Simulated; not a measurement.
# K4Br4, PBE: a self-consistent calculation at fixed positions

Program: an electronic-structure code (development build), plane waves with its own PAW datasets. The cell is strained, with displaced atoms. It was generated, and needn't be a real material.

## Input

Lengths are in Å, energies in eV and positions fractional. Keys for the starting density, mixing and convergence are left out.

```yaml
crystal:
  lattice:
    - [-6.742562, -0.023229, -0.019218]
    - [0.019218, -0.071283, 6.654548]
    - [3.404119, 6.544039, 3.2656]
  atoms:
    - { symbol: K, position: [0.002987, 0.007451, 0.00418] }
    - { symbol: K, position: [0.472386, 0.499292, 0.988754] }
    - { symbol: K, position: [0.738537, 0.742692, 0.515535] }
    - { symbol: K, position: [0.256472, 0.280507, 0.493084] }
    - { symbol: Br, position: [0.739671, 0.23577, 0.514776] }
    - { symbol: Br, position: [0.250546, 0.743946, 0.512968] }
    - { symbol: Br, position: [0.992426, 0.518922, 0.993835] }
    - { symbol: Br, position: [0.503763, 0.9855, 0.997636] }
kpoints:
  mp_grid: { grid: [3, 3, 3], shift: [0.0, 0.0, 0.0] }
magnetization:
  spin_polarized: false
scf:
  occupations: { method: tetrahedron }
  lower_state_search: "off"
hamiltonian:
  pseudopotentials: { kind: paw }
  xc: pbe
basis:
  ecutwfc: 420
```

## Result

- Free energy: -17297.8822 eV per cell, -2162.2353 eV per atom (its zero depends on the PAW datasets)
- Valence electrons: 64
- k-points at the start of the run: 14
- Spin: not polarised

Electrons near each atom are the smooth valence density's integral over a sphere (radii in Å: K 1.40, Br 1.40). The spheres may overlap, only waves up to 11 Å⁻¹ are summed, and the values aren't ionic charges.

| Atom | Electrons |
|---|---|
| K 1 | 7.82 |
| K 2 | 7.83 |
| K 3 | 7.83 |
| K 4 | 7.83 |
| Br 5 | 6.10 |
| Br 6 | 6.11 |
| Br 7 | 6.11 |
| Br 8 | 6.10 |

Long-wave Fourier components of the smooth valence density, as its integral over the cell times exp(-iG·r), in electrons:

| h k l | d, Å | Re | Im |
|---|---|---|---|
| 0 0 1 | 6.567 | 0.06 | 2.14 |
| 1 0 -1 | 6.015 | 2.37 | -0.30 |
| 0 1 0 | 5.987 | -1.43 | 1.00 |
| 1 0 0 | 5.981 | -1.14 | -1.02 |
| 0 1 1 | 5.884 | 0.47 | -0.06 |
| 1 -1 -1 | 4.750 | 0.11 | 0.03 |
| 1 1 0 | 4.722 | 0.07 | 2.51 |
| 1 1 -1 | 3.871 | 7.23 | -1.24 |
| 1 -1 0 | 3.868 | 7.38 | 2.35 |
| 1 -1 -2 | 3.830 | 7.48 | 1.43 |
| 1 1 1 | 3.797 | 7.27 | -0.35 |
| 0 1 -1 | 3.694 | 2.04 | 1.05 |
| 1 0 -2 | 3.684 | -2.68 | -0.15 |
| 1 0 1 | 3.660 | 0.23 | -1.34 |

This state isn't known to be the ground state.
